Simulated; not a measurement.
# LuAl8Fe4, PBE: a self-consistent calculation at fixed positions

Program: an electronic-structure code (development build), plane waves with its own PAW datasets. The cell is strained, with displaced atoms. It was generated, and needn't be a real material.

## Input

Lengths are in Å, energies in eV and positions fractional. Keys for the starting density, mixing and convergence are left out.

```yaml
crystal:
  lattice:
    - [0.018685, 0.012784, 5.022082]
    - [4.261528, -4.384295, 2.516145]
    - [4.254327, 4.395778, -2.483823]
  atoms:
    - { symbol: Lu, position: [0.00556, 0.980702, 0.940226] }
    - { symbol: Al, position: [0.419787, 0.796006, 0.74377] }
    - { symbol: Al, position: [0.214373, 0.24447, 0.692939] }
    - { symbol: Al, position: [0.522453, 0.21343, 0.193868] }
    - { symbol: Al, position: [0.727332, 0.757658, 0.183914] }
    - { symbol: Al, position: [0.994865, 0.39076, 0.356126] }
    - { symbol: Al, position: [0.337434, 0.659712, 0.355377] }
    - { symbol: Al, position: [0.909932, 0.68425, 0.637794] }
    - { symbol: Al, position: [0.629378, 0.317496, 0.615826] }
    - { symbol: Fe, position: [0.463067, 0.988793, 0.437603] }
    - { symbol: Fe, position: [0.492101, 0.450175, 0.00319] }
    - { symbol: Fe, position: [0.008917, 0.992925, 0.559097] }
    - { symbol: Fe, position: [0.081139, 0.487686, 0.046466] }
kpoints:
  mp_grid: { grid: [4, 3, 3], shift: [0.0, 0.5, 0.5] }
magnetization:
  spin_polarized: false
scf:
  occupations: { method: fermi_dirac, width: 0.148 }
  lower_state_search: "off"
hamiltonian:
  pseudopotentials: { kind: paw }
  xc: pbe
basis:
  ecutwfc: 420
```

## Result

- Free energy: -36953.5738 eV per cell, -2842.5826 eV per atom (its zero depends on the PAW datasets)
- Energy extrapolated to zero smearing: -36953.1533 eV per cell
- Valence electrons: 113
- k-points at the start of the run: 19
- Spin: not polarised

Electrons near each atom are the smooth valence density's integral over a sphere (radii in Å: Lu 1.40, Al 1.40, Fe 1.40). The spheres may overlap, only waves up to 11 Å⁻¹ are summed, and the values aren't ionic charges.

| Atom | Electrons |
|---|---|
| Lu 1 | 23.08 |
| Al 2 | 2.84 |
| Al 3 | 2.77 |
| Al 4 | 2.72 |
| Al 5 | 2.47 |
| Al 6 | 2.51 |
| Al 7 | 2.52 |
| Al 8 | 2.52 |
| Al 9 | 2.42 |
| Fe 10 | 16.03 |
| Fe 11 | 16.17 |
| Fe 12 | 16.49 |
| Fe 13 | 16.26 |

Long-wave Fourier components of the smooth valence density, as its integral over the cell times exp(-iG·r), in electrons:

| h k l | d, Å | Re | Im |
|---|---|---|---|
| 0 0 1 | 6.125 | 17.6 | 3.33 |
| 0 1 0 | 6.109 | 19.8 | -0.86 |
| 0 1 -1 | 4.396 | -29.1 | -16.1 |
| 1 0 0 | 4.370 | 17.5 | -11.8 |
| 1 1 -1 | 4.351 | 17.7 | -4.72 |
| 1 1 0 | 4.340 | 19.3 | 7.90 |
| 1 0 -1 | 4.312 | 16.5 | -18.1 |
| 0 1 1 | 4.258 | -31.0 | 8.25 |
| 1 0 1 | 3.097 | 11.8 | 9.34 |
| 1 -1 0 | 3.083 | 18.6 | -2.59 |
| 1 2 -1 | 3.080 | 20.5 | -16.2 |
| 1 1 -2 | 3.074 | 10.9 | 4.74 |
| 0 0 2 | 3.063 | 48.6 | 3.76 |
| 1 1 1 | 3.062 | 16.3 | 31.6 |

This state isn't known to be the ground state.
